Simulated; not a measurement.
# Au6Sb2Sr2, PBE: a self-consistent calculation at fixed positions

Program: an electronic-structure code (development build), plane waves with its own PAW datasets. The cell is a known structure type with other elements put in, at an estimated volume. It was generated, and needn't be a real material.

## Input

Lengths are in Å, energies in eV and positions fractional. Keys for the starting density, mixing and convergence are left out.

```yaml
crystal:
  lattice:
    - [6.430245, 0.0, 0.0]
    - [0.0, 6.430245, 0.0]
    - [0.0, 0.0, 5.670222]
  atoms:
    - { symbol: Au, position: [0.0, 0.5, 0.5] }
    - { symbol: Au, position: [0.0, 0.0, 0.5] }
    - { symbol: Au, position: [0.5, 0.0, 0.5] }
    - { symbol: Au, position: [0.5, 0.5, 0.5] }
    - { symbol: Au, position: [0.25, 0.25, 0.81975] }
    - { symbol: Au, position: [0.75, 0.75, 0.18025] }
    - { symbol: Sb, position: [0.25, 0.25, 0.2656] }
    - { symbol: Sb, position: [0.75, 0.75, 0.7344] }
    - { symbol: Sr, position: [0.25, 0.75, 0.0] }
    - { symbol: Sr, position: [0.75, 0.25, 0.0] }
kpoints:
  mp_grid: { grid: [3, 3, 3], shift: [0.5, 0.5, 0.5] }
magnetization:
  spin_polarized: false
scf:
  occupations: { method: fermi_dirac }
  lower_state_search: "off"
hamiltonian:
  pseudopotentials: { kind: paw }
  xc: pbe
basis:
  ecutwfc: 420
```

## Result

- Free energy: -98957.5022 eV per cell, -9895.7502 eV per atom (its zero depends on the PAW datasets)
- Energy extrapolated to zero smearing: -98957.4325 eV per cell
- Valence electrons: 164
- k-points at the start of the run: 6
- Spin: not polarised

Electrons near each atom are the smooth valence density's integral over a sphere (radii in Å: Au 1.40, Sb 1.40, Sr 1.40). The spheres may overlap, only waves up to 11 Å⁻¹ are summed, and the values aren't ionic charges.

| Atom | Electrons |
|---|---|
| Au 1 | 17.90 |
| Au 2 | 17.90 |
| Au 3 | 17.90 |
| Au 4 | 17.90 |
| Au 5 | 17.95 |
| Au 6 | 17.95 |
| Sb 7 | 13.43 |
| Sb 8 | 13.43 |
| Sr 9 | 7.99 |
| Sr 10 | 7.99 |

Long-wave Fourier components of the smooth valence density, as its integral over the cell times exp(-iG·r), in electrons:

| h k l | d, Å | Re | Im |
|---|---|---|---|
| 0 0 1 | 5.670 | -39.0 | 0.00 |
| 1 1 0 | 4.547 | -40.2 | 0.00 |
| 1 -1 0 | 4.547 | 40.2 | 0.00 |
| 0 1 1 | 4.253 | 4.55 | 0.00 |
| 0 1 -1 | 4.253 | -4.55 | 0.00 |
| 1 0 1 | 4.253 | 4.55 | 0.00 |
| 1 0 -1 | 4.253 | -4.55 | 0.00 |
| 1 1 1 | 3.547 | 1.44 | 0.00 |
| 1 1 -1 | 3.547 | 1.44 | 0.00 |
| 1 -1 1 | 3.547 | -1.44 | 0.00 |
| 1 -1 -1 | 3.547 | -1.44 | 0.00 |
| 0 2 0 | 3.215 | -3.73 | 0.00 |
| 2 0 0 | 3.215 | -3.73 | 0.00 |
| 0 0 2 | 2.835 | 22.2 | 0.00 |

This state isn't known to be the ground state.
